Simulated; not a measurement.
# CH4, r2SCAN0: a self-consistent calculation at fixed positions

Program: an electronic-structure code (development build), plane waves with its own PAW datasets. The system is an isolated atom, molecule or cluster in a periodic box.

## Input

Lengths are in Å, energies in eV and positions fractional. Keys for the starting density, mixing and convergence are left out.

```yaml
crystal:
  lattice:
    - [9.441497, 0.0, 0.0]
    - [0.0, 9.557714, 0.0]
    - [0.0, 0.0, 9.474573]
  atoms:
    - { symbol: C, position: [0.487427017, 0.507453891, 0.524223067] }
    - { symbol: H, position: [0.439329732, 0.40891806, 0.55041092] }
    - { symbol: H, position: [0.586048499, 0.529398569, 0.587493634] }
    - { symbol: H, position: [0.529446835, 0.501915966, 0.412506366] }
    - { symbol: H, position: [0.413951501, 0.59108194, 0.53451087] }
kpoints:
  mp_grid: { grid: [1, 1, 1], shift: [0, 0, 0] }
magnetization:
  spin_polarized: false
scf:
  occupations: { method: fermi_dirac }
hamiltonian:
  pseudopotentials: { kind: paw }
  xc: r2scan0
basis:
  ecutwfc: 500
```

## Result

- Free energy: -316.5088 eV per cell, -63.3018 eV per atom (its zero depends on the PAW datasets)
- Valence electrons: 8
- k-points at the start of the run: 1
- Spin: not polarised

Electrons near each atom are the smooth valence density's integral over a sphere (radii in Å: C 1.06, H 0.66). The spheres may overlap, only waves up to 11 Å⁻¹ are summed, and the values aren't ionic charges.

| Atom | Electrons |
|---|---|
| C 1 | 4.57 |
| H 2 | 0.89 |
| H 3 | 0.83 |
| H 4 | 0.83 |
| H 5 | 0.91 |

Long-wave Fourier components of the smooth valence density, as its integral over the cell times exp(-iG·r), in electrons:

| h k l | d, Å | Re | Im |
|---|---|---|---|
| 0 1 0 | 9.558 | -7.31 | 0.36 |
| 0 0 1 | 9.475 | -7.23 | 1.07 |
| 1 0 0 | 9.441 | -7.27 | -0.48 |
| 0 1 1 | 6.729 | 6.55 | -1.28 |
| 0 1 -1 | 6.729 | 6.67 | 0.62 |
| 1 1 0 | 6.717 | 6.66 | 0.06 |
| 1 -1 0 | 6.717 | 6.66 | 0.65 |
| 1 0 1 | 6.688 | 6.66 | -0.42 |
| 1 0 -1 | 6.688 | 6.49 | 1.43 |
| 1 1 1 | 5.480 | -6.05 | 0.66 |
| 1 1 -1 | 5.480 | -6.02 | -0.90 |
| 1 -1 1 | 5.480 | -6.12 | 0.20 |
| 1 -1 -1 | 5.480 | -5.92 | -1.51 |
| 0 2 0 | 4.779 | 5.61 | -0.62 |

This state isn't known to be the ground state.
